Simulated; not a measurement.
# HfF6Rb2, r2SCAN: a self-consistent calculation at fixed positions

Program: an electronic-structure code (development build), plane waves with its own PAW datasets. The cell matches entry 1534288 of the Crystallography Open Database, at 1.024 times its volume per atom.

## Input

Lengths are in Å, energies in eV and positions fractional. Keys for the starting density, mixing and convergence are left out.

```yaml
crystal:
  lattice:
    - [6.182059, 0.0, 0.0]
    - [-3.09103, 5.353821, 0.0]
    - [0.0, 0.0, 4.852725]
  atoms:
    - { symbol: Hf, position: [0.0, 0.0, 0.0] }
    - { symbol: F, position: [0.167, 0.833, 0.206] }
    - { symbol: F, position: [0.167, 0.334, 0.206] }
    - { symbol: F, position: [0.666, 0.833, 0.206] }
    - { symbol: F, position: [0.833, 0.167, 0.794] }
    - { symbol: F, position: [0.334, 0.167, 0.794] }
    - { symbol: F, position: [0.833, 0.666, 0.794] }
    - { symbol: Rb, position: [0.3333, 0.6667, 0.691] }
    - { symbol: Rb, position: [0.6667, 0.3333, 0.309] }
kpoints:
  mp_grid: { grid: [4, 4, 4], shift: [0.0, 0.0, 0.5] }
magnetization:
  spin_polarized: false
scf:
  occupations: { method: fermi_dirac }
  lower_state_search: "off"
hamiltonian:
  pseudopotentials: { kind: paw }
  xc: r2scan
basis:
  ecutwfc: 500
```

## Result

- Free energy: -27163.1057 eV per cell, -3018.1229 eV per atom (its zero depends on the PAW datasets)
- Energy extrapolated to zero smearing: -27163.1057 eV per cell
- Valence electrons: 86
- k-points at the start of the run: 20
- Spin: not polarised

Electrons near each atom are the smooth valence density's integral over a sphere (radii in Å: Hf 1.40, F 0.96, Rb 1.40). The spheres may overlap, only waves up to 11 Å⁻¹ are summed, and the values aren't ionic charges.

| Atom | Electrons |
|---|---|
| Hf 1 | 24.22 |
| F 2 | 6.74 |
| F 3 | 6.74 |
| F 4 | 6.74 |
| F 5 | 6.74 |
| F 6 | 6.74 |
| F 7 | 6.74 |
| Rb 8 | 7.45 |
| Rb 9 | 7.45 |

Long-wave Fourier components of the smooth valence density, as its integral over the cell times exp(-iG·r), in electrons:

| h k l | d, Å | Re | Im |
|---|---|---|---|
| 1 -1 0 | 5.354 | 21.8 | 0.00 |
| 0 1 0 | 5.354 | 21.8 | 0.00 |
| 1 0 0 | 5.354 | 21.8 | 0.00 |
| 0 0 1 | 4.853 | 27.5 | 0.00 |
| 1 -1 1 | 3.595 | 24.4 | 0.00 |
| 1 -1 -1 | 3.595 | 20.7 | 0.00 |
| 0 1 1 | 3.595 | 24.3 | 0.00 |
| 0 1 -1 | 3.595 | 20.7 | 0.00 |
| 1 0 1 | 3.595 | 20.7 | 0.00 |
| 1 0 -1 | 3.595 | 24.3 | 0.00 |
| 2 -1 0 | 3.091 | 15.0 | 0.00 |
| 1 -2 0 | 3.091 | 15.0 | 0.00 |
| 1 1 0 | 3.091 | 15.0 | 0.00 |
| 2 -2 0 | 2.677 | -3.12 | 0.00 |

This state isn't known to be the ground state.
